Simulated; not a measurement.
# Ni6Mo2, a composed functional: a self-consistent calculation at fixed positions

Program: an electronic-structure code (development build), plane waves with its own PAW datasets. The cell is strained, with displaced atoms. It was generated, and needn't be a real material.

## Input

Lengths are in Å, energies in eV and positions fractional. Keys for the starting density, mixing and convergence are left out.

```yaml
crystal:
  lattice:
    - [4.866577, 0.012535, 0.071478]
    - [0.010466, 4.102766, 0.014299]
    - [0.062783, 0.015044, 4.335217]
  atoms:
    - { symbol: Ni, position: [0.26193, 0.999855, 0.142671] }
    - { symbol: Ni, position: [0.72902, 0.018299, 0.170383] }
    - { symbol: Ni, position: [0.753752, 0.505251, 0.845424] }
    - { symbol: Ni, position: [0.223518, 0.519376, 0.83678] }
    - { symbol: Ni, position: [0.990449, 0.491404, 0.338233] }
    - { symbol: Ni, position: [0.496187, 0.017963, 0.67095] }
    - { symbol: Mo, position: [0.008644, 0.019251, 0.665407] }
    - { symbol: Mo, position: [0.503297, 0.496652, 0.333691] }
kpoints:
  mp_grid: { grid: [4, 5, 4], shift: [0.5, 0.5, 0.5] }
magnetization:
  spin_polarized: false
scf:
  occupations: { method: fermi_dirac }
  lower_state_search: "off"
hamiltonian:
  pseudopotentials: { kind: paw }
  xc: { exchange: { slater: 0.41, rpbe: 0.59 }, correlation: lda }
basis:
  ecutwfc: 420
```

## Result

- Free energy: -44881.7746 eV per cell, -5610.2218 eV per atom (its zero depends on the PAW datasets)
- Energy extrapolated to zero smearing: -44881.6733 eV per cell
- Valence electrons: 136
- k-points at the start of the run: 40
- Spin: not polarised

Electrons near each atom are the smooth valence density's integral over a sphere (radii in Å: Ni 1.38, Mo 1.40). The spheres may overlap, only waves up to 11 Å⁻¹ are summed, and the values aren't ionic charges.

| Atom | Electrons |
|---|---|
| Ni 1 | 18.41 |
| Ni 2 | 18.46 |
| Ni 3 | 18.42 |
| Ni 4 | 18.46 |
| Ni 5 | 18.46 |
| Ni 6 | 18.47 |
| Mo 7 | 13.20 |
| Mo 8 | 13.19 |

Long-wave Fourier components of the smooth valence density, as the integral over the cell of the density times exp(-iG·r), in electrons:

| h k l | d, Å | Re | Im |
|---|---|---|---|
| 1 0 0 | 4.865 | -0.31 | 0.33 |
| 0 0 1 | 4.334 | 8.03 | 0.77 |
| 0 1 0 | 4.103 | -0.12 | -3.37 |
| 1 0 1 | 3.284 | 2.25 | -6.70 |
| 1 0 -1 | 3.190 | -3.96 | 3.88 |
| 1 1 0 | 3.144 | -14.4 | -1.73 |
| 1 -1 0 | 3.129 | -19.9 | -2.75 |
| 0 1 1 | 2.990 | -0.77 | -6.58 |
| 0 1 -1 | 2.969 | 2.76 | 10.7 |
| 1 1 1 | 2.575 | 4.36 | -2.23 |
| 1 -1 1 | 2.553 | 4.04 | -1.84 |
| 1 -1 -1 | 2.521 | 0.47 | -2.22 |
| 1 1 -1 | 2.516 | 5.13 | -0.93 |
| 2 0 0 | 2.433 | -11.2 | -3.61 |

This state isn't known to be the ground state. Spin polarisation was switched off, and a magnetic state may lie much lower.
